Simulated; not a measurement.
# O2Na5SNi, a composed functional: a self-consistent calculation at fixed positions

Program: an electronic-structure code (development build), plane waves with its own PAW datasets. The cell is strained, with displaced atoms. It was generated, and needn't be a real material.

## Input

Lengths are in Å, energies in eV and positions fractional. Keys for the starting density, mixing and convergence are left out.

```yaml
crystal:
  lattice:
    - [4.733272, 0.014206, 0.083502]
    - [0.014206, 4.607231, 0.069603]
    - [0.148372, 0.123675, 8.153016]
  atoms:
    - { symbol: O, position: [0.968282, 0.980423, 0.232535] }
    - { symbol: O, position: [0.997373, 0.984037, 0.783623] }
    - { symbol: Na, position: [0.022411, 0.49978, 0.273277] }
    - { symbol: Na, position: [0.494253, 0.009627, 0.252341] }
    - { symbol: Na, position: [0.001764, 0.495501, 0.720031] }
    - { symbol: Na, position: [0.519323, 0.015311, 0.73431] }
    - { symbol: S, position: [0.501157, 0.459857, 0.501098] }
    - { symbol: Na, position: [0.006993, 0.994983, 0.50544] }
    - { symbol: Ni, position: [0.009207, 0.031557, 0.000327] }
kpoints:
  mp_grid: { grid: [4, 4, 3], shift: [0.5, 0.5, 0.5] }
magnetization:
  spin_polarized: false
scf:
  occupations: { method: cold, width: 0.0342 }
  lower_state_search: "off"
hamiltonian:
  pseudopotentials: { kind: paw }
  xc: { exchange: { rpbe: 0.88, b88: 0.12 }, correlation: lyp }
basis:
  ecutwfc: 420
```

## Result

- Free energy: -15347.1785 eV per cell, -1705.2421 eV per atom (its zero depends on the PAW datasets)
- Energy extrapolated to zero smearing: -15347.1769 eV per cell
- Valence electrons: 81
- k-points at the start of the run: 24
- Spin: not polarised

Electrons near each atom are the smooth valence density's integral over a sphere (radii in Å: O 0.95, Na 1.40, S 1.32, Ni 1.38). The spheres may overlap, only waves up to 11 Å⁻¹ are summed, and the values aren't ionic charges.

| Atom | Electrons |
|---|---|
| O 1 | 5.62 |
| O 2 | 5.65 |
| Na 3 | 8.37 |
| Na 4 | 8.35 |
| Na 5 | 8.35 |
| Na 6 | 8.35 |
| S 7 | 5.29 |
| Na 8 | 8.39 |
| Ni 9 | 17.90 |

Long-wave Fourier components of the smooth valence density, as its integral over the cell times exp(-iG·r), in electrons:

| h k l | d, Å | Re | Im |
|---|---|---|---|
| 0 0 1 | 8.146 | 1.35 | 0.08 |
| 1 0 0 | 4.731 | 30.0 | -0.55 |
| 0 1 0 | 4.606 | 29.7 | -4.23 |
| 1 0 1 | 4.156 | 11.1 | -0.10 |
| 0 0 2 | 4.073 | -12.0 | -1.40 |
| 0 1 1 | 4.062 | 15.4 | -1.83 |
| 1 0 -1 | 4.029 | 13.1 | -0.67 |
| 0 1 -1 | 3.958 | 14.0 | -2.02 |
| 1 1 0 | 3.309 | 5.61 | 1.70 |
| 1 -1 0 | 3.291 | 5.98 | 1.36 |
| 1 0 2 | 3.143 | 9.97 | -0.66 |
| 1 1 1 | 3.117 | 8.82 | -3.59 |
| 0 1 2 | 3.098 | 7.78 | -3.19 |
| 1 -1 1 | 3.055 | 9.11 | 3.02 |

This state isn't known to be the ground state.
